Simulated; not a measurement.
# Pd3Nd, PBE: a self-consistent calculation at fixed positions

Program: an electronic-structure code (development build), plane waves with its own PAW datasets. The cell matches entry 1523564 of the Crystallography Open Database, at 1.009 times its volume per atom.

## Input

Lengths are in Å, energies in eV and positions fractional. Keys for the starting density, mixing and convergence are left out.

```yaml
crystal:
  lattice:
    - [4.13256055, 0.0, 0.0]
    - [0.0, 4.13256055, 0.0]
    - [0.0, 0.0, 4.13256055]
  atoms:
    - { symbol: Pd, position: [0.0, 0.5, 0.5] }
    - { symbol: Pd, position: [0.5, 0.0, 0.5] }
    - { symbol: Pd, position: [0.5, 0.5, 0.0] }
    - { symbol: Nd, position: [0.0, 0.0, 0.0] }
kpoints:
  mp_grid: { grid: [4, 4, 4], shift: [0.0, 0.0, 0.0] }
magnetization:
  spin_polarized: true
scf:
  occupations: { method: gaussian, width: 0.028 }
hamiltonian:
  pseudopotentials: { kind: paw }
  xc: pbe
basis:
  ecutwfc: 420
```

## Result

- Free energy: -28252.4748 eV per cell, -7063.1187 eV per atom (its zero depends on the PAW datasets)
- Energy extrapolated to zero smearing: -28252.4746 eV per cell
- Valence electrons: 68
- k-points at the start of the run: 36 (the crystal's symmetry wasn't imposed)
- Spin: collinear
- Total spin moment of the cell: about 3.1 μB

Electrons near each atom are the smooth valence density's integral over a sphere (radii in Å: Pd 1.40, Nd 1.40). The spheres may overlap, only waves up to 11 Å⁻¹ are summed, and the values aren't ionic charges. The spin moments are the program's own, from other spheres that don't overlap.

| Atom | Electrons | Spin moment, μB |
|---|---|---|
| Pd 1 | 17.33 | -0.02 |
| Pd 2 | 17.33 | -0.02 |
| Pd 3 | 17.33 | -0.02 |
| Nd 4 | 11.72 | 3.02 |

Long-wave Fourier components of the smooth valence density, as its integral over the cell times exp(-iG·r), in electrons:

| h k l | d, Å | Re | Im |
|---|---|---|---|
| 0 0 1 | 4.133 | -5.15 | 0.00 |
| 0 1 0 | 4.133 | -5.15 | 0.00 |
| 1 0 0 | 4.133 | -5.15 | 0.00 |
| 0 1 1 | 2.922 | -5.07 | 0.00 |
| 0 1 -1 | 2.922 | -5.07 | 0.00 |
| 1 0 1 | 2.922 | -5.07 | 0.00 |
| 1 0 -1 | 2.922 | -5.07 | 0.00 |
| 1 1 0 | 2.922 | -5.07 | 0.00 |
| 1 -1 0 | 2.922 | -5.07 | 0.00 |
| 1 1 1 | 2.386 | 32.6 | 0.00 |
| 1 1 -1 | 2.386 | 32.6 | 0.00 |
| 1 -1 1 | 2.386 | 32.6 | 0.00 |
| 1 -1 -1 | 2.386 | 32.6 | 0.00 |
| 0 0 2 | 2.066 | 26.7 | 0.00 |

This state isn't known to be the ground state. An open f shell has many self-consistent states, and a run often ends in a higher one.
